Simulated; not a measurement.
# SiCs2F6, HSE06: a self-consistent calculation at fixed positions

Program: an electronic-structure code (development build), plane waves with its own PAW datasets. The cell is strained, with displaced atoms. It was generated, and needn't be a real material.

## Input

Lengths are in Å, energies in eV and positions fractional. Keys for the starting density, mixing and convergence are left out.

```yaml
crystal:
  lattice:
    - [-0.037437, 4.457367, 4.451642]
    - [4.293851, 0.056602, 4.357603]
    - [4.426977, 4.496455, -0.076524]
  atoms:
    - { symbol: Si, position: [0.00314, 0.982615, 0.989022] }
    - { symbol: Cs, position: [0.245292, 0.252136, 0.260724] }
    - { symbol: Cs, position: [0.759671, 0.739134, 0.744608] }
    - { symbol: F, position: [0.805242, 0.209116, 0.209616] }
    - { symbol: F, position: [0.211657, 0.789451, 0.214218] }
    - { symbol: F, position: [0.197853, 0.793734, 0.789729] }
    - { symbol: F, position: [0.791179, 0.207795, 0.796564] }
    - { symbol: F, position: [0.215678, 0.210621, 0.793432] }
    - { symbol: F, position: [0.797338, 0.79203, 0.208534] }
kpoints:
  mp_grid: { grid: [2, 2, 2], shift: [0, 0, 0] }
magnetization:
  spin_polarized: false
scf:
  occupations: { method: fermi_dirac }
hamiltonian:
  pseudopotentials: { kind: paw }
  xc: hse06
basis:
  ecutwfc: 420
```

## Result

The hybrid ran on the mesh above. Its free energy and density were then corrected to a 4×4×4 mesh, by adding the change that a PBE run showed between the two meshes.

- Free energy: -16846.9791 eV per cell, -1871.8866 eV per atom (its zero depends on the PAW datasets)
- Valence electrons: 64
- k-points at the start of the run: 8
- Spin: not polarised

Electrons near each atom are the smooth valence density's integral over a sphere (radii in Å: Si 1.40, Cs 1.40, F 0.96). The spheres may overlap, only waves up to 11 Å⁻¹ are summed, and the values aren't ionic charges.

| Atom | Electrons |
|---|---|
| Si 1 | 5.14 |
| Cs 2 | 6.71 |
| Cs 3 | 6.71 |
| F 4 | 6.72 |
| F 5 | 6.72 |
| F 6 | 6.79 |
| F 7 | 6.76 |
| F 8 | 6.71 |
| F 9 | 6.77 |

Long-wave Fourier components of the smooth valence density, as its integral over the cell times exp(-iG·r), in electrons:

| h k l | d, Å | Re | Im |
|---|---|---|---|
| 0 0 1 | 5.204 | 11.6 | -0.05 |
| 1 0 0 | 5.142 | 13.6 | -0.26 |
| 1 1 1 | 5.084 | 11.4 | -0.19 |
| 0 1 0 | 4.997 | 11.6 | 0.07 |
| 1 0 1 | 4.448 | 5.57 | 0.20 |
| 1 1 0 | 4.440 | 5.62 | 0.33 |
| 0 1 1 | 4.376 | 5.78 | -0.24 |
| 1 0 -1 | 3.179 | -0.32 | 0.67 |
| 1 1 2 | 3.154 | -1.38 | 0.18 |
| 2 1 1 | 3.150 | -1.12 | 1.07 |
| 0 1 -1 | 3.135 | -0.89 | -0.20 |
| 1 -1 0 | 3.086 | -0.64 | -0.56 |
| 1 2 1 | 3.058 | -1.65 | 0.95 |
| 1 1 -1 | 2.706 | -0.51 | 0.39 |

This state isn't known to be the ground state.
